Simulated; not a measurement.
# Cs2O2Ni, PBE with spin-orbit coupling: a self-consistent calculation at fixed positions

Program: an electronic-structure code (development build), plane waves with its own PAW datasets. The cell is a known structure type with other elements put in, at an estimated volume. It was generated, and needn't be a real material.

## Input

Lengths are in Å, energies in eV and positions fractional. Keys for the starting density, mixing and convergence are left out.

```yaml
crystal:
  lattice:
    - [0.0, 3.991791, 0.0]
    - [3.991791, 0.0, 0.0]
    - [1.995895, 1.995895, -6.298138]
  atoms:
    - { symbol: Cs, position: [0.3451, 0.3451, 0.3098] }
    - { symbol: Cs, position: [0.6549, 0.6549, 0.6902] }
    - { symbol: O, position: [0.1273, 0.1273, 0.7454] }
    - { symbol: O, position: [0.8727, 0.8727, 0.2546] }
    - { symbol: Ni, position: [0.0, 0.0, 0.0], spin: 2, spin_axis: [-0.78233, 0.55397, 0.28474] }
kpoints:
  mp_grid: { grid: [5, 5, 3], shift: [0.5, 0.5, 0.5] }
magnetization:
  noncollinear: true
  spin_orbit: true
scf:
  occupations: { method: fermi_dirac }
hamiltonian:
  pseudopotentials: { kind: paw_fr }
  xc: pbe
basis:
  ecutwfc: 420
```

## Result

- Free energy: -18324.2524 eV per cell, -3664.8505 eV per atom (its zero depends on the PAW datasets)
- Energy extrapolated to zero smearing: -18324.2498 eV per cell
- Valence electrons: 48
- k-points at the start of the run: 38
- Spin: spinor wavefunctions
- Total spin moment of the cell: about (-1.6, 1.1, 0.0) μB

Electrons near each atom are the smooth valence density's integral over a sphere (radii in Å: Cs 1.40, O 0.95, Ni 1.38). The spheres may overlap, only waves up to 11 Å⁻¹ are summed, and the values aren't ionic charges. The spin moments are the program's own, under a smooth weight round each atom that overlaps its neighbours', so an atom can show some of a neighbour's spin and they needn't add up to the total.

| Atom | Electrons | Spin moment (x, y, z), μB |
|---|---|---|
| Cs 1 | 6.78 | -0.01, 0.01, 0.00 |
| Cs 2 | 6.78 | -0.01, 0.01, 0.00 |
| O 3 | 5.78 | -0.45, 0.32, 0.01 |
| O 4 | 5.78 | -0.45, 0.32, 0.01 |
| Ni 5 | 19.40 | -1.00, 0.71, 0.02 |

Long-wave Fourier components of the smooth valence density, as its integral over the cell times exp(-iG·r), in electrons:

| h k l | d, Å | Re | Im |
|---|---|---|---|
| 0 0 1 | 6.298 | 11.4 | 0.00 |
| 0 1 0 | 3.805 | 17.0 | 0.00 |
| 1 0 0 | 3.805 | 17.0 | 0.00 |
| 0 1 1 | 3.805 | 17.0 | 0.00 |
| 1 0 1 | 3.805 | 17.0 | 0.00 |
| 0 0 2 | 3.149 | -0.29 | 0.00 |
| 0 1 -1 | 2.893 | 12.2 | 0.00 |
| 1 0 -1 | 2.893 | 12.2 | 0.00 |
| 0 1 2 | 2.893 | 12.2 | 0.00 |
| 1 0 2 | 2.893 | 12.2 | 0.00 |
| 1 -1 0 | 2.823 | 27.0 | 0.00 |
| 1 1 1 | 2.823 | 27.0 | 0.00 |
| 1 1 0 | 2.576 | 10.6 | 0.00 |
| 1 -1 1 | 2.576 | 10.6 | 0.00 |

This state isn't known to be the ground state.
